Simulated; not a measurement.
# Ni4RuMn, RPBE: a self-consistent calculation at fixed positions

Program: an electronic-structure code (development build), plane waves with its own PAW datasets. The cell is a known structure type with other elements put in, then strained and with its atoms displaced. It was generated, and needn't be a real material.

## Input

Lengths are in Å, energies in eV and positions fractional. Keys for the starting density, mixing and convergence are left out.

```yaml
crystal:
  lattice:
    - [-0.019367, 3.182359, 3.12156]
    - [3.324145, -0.055938, 3.158131]
    - [3.173321, 3.068106, 0.094886]
  atoms:
    - { symbol: Ni, position: [0.62642, 0.614957, 0.638307] }
    - { symbol: Ni, position: [0.077501, 0.639072, 0.681078] }
    - { symbol: Ni, position: [0.598636, 0.578754, 0.124074] }
    - { symbol: Ni, position: [0.683939, 0.123757, 0.579101] }
    - { symbol: Ru, position: [0.304989, 0.255541, 0.252707] }
    - { symbol: Mn, position: [0.020712, 0.984003, 0.03164] }
kpoints:
  mp_grid: { grid: [5, 5, 5], shift: [0.5, 0.0, 0.5] }
magnetization:
  spin_polarized: false
scf:
  occupations: { method: fermi_dirac }
  lower_state_search: "off"
hamiltonian:
  pseudopotentials: { kind: paw }
  xc: rpbe
basis:
  ecutwfc: 420
```

## Result

- Free energy: -33163.5893 eV per cell, -5527.2649 eV per atom (its zero depends on the PAW datasets)
- Energy extrapolated to zero smearing: -33163.4091 eV per cell
- Valence electrons: 103
- k-points at the start of the run: 63
- Spin: not polarised

Electrons near each atom are the smooth valence density's integral over a sphere (radii in Å: Ni 1.38, Ru 1.40, Mn 1.40). The spheres may overlap, only waves up to 11 Å⁻¹ are summed, and the values aren't ionic charges.

| Atom | Electrons |
|---|---|
| Ni 1 | 18.75 |
| Ni 2 | 18.70 |
| Ni 3 | 19.34 |
| Ni 4 | 18.76 |
| Ru 5 | 15.53 |
| Mn 6 | 14.82 |

Long-wave Fourier components of the smooth valence density, as its integral over the cell times exp(-iG·r), in electrons:

| h k l | d, Å | Re | Im |
|---|---|---|---|
| 0 1 0 | 3.744 | -12.0 | 7.67 |
| 1 0 0 | 3.690 | -7.63 | 13.7 |
| 1 1 1 | 3.664 | -1.30 | -14.7 |
| 0 0 1 | 3.518 | -7.01 | 7.86 |
| 0 1 1 | 3.253 | -14.0 | -0.44 |
| 1 0 1 | 3.149 | -3.33 | -0.02 |
| 1 1 0 | 3.090 | 10.3 | 3.63 |
| 1 -1 0 | 2.326 | 16.8 | -6.59 |
| 1 2 1 | 2.289 | 11.4 | 1.60 |
| 2 1 1 | 2.228 | 9.60 | -7.06 |
| 1 1 2 | 2.204 | 13.2 | -12.9 |
| 1 0 -1 | 2.195 | 14.4 | -16.3 |
| 0 1 -1 | 2.184 | 14.7 | 6.80 |
| 0 2 1 | 1.996 | 27.9 | 15.0 |

This state isn't known to be the ground state.
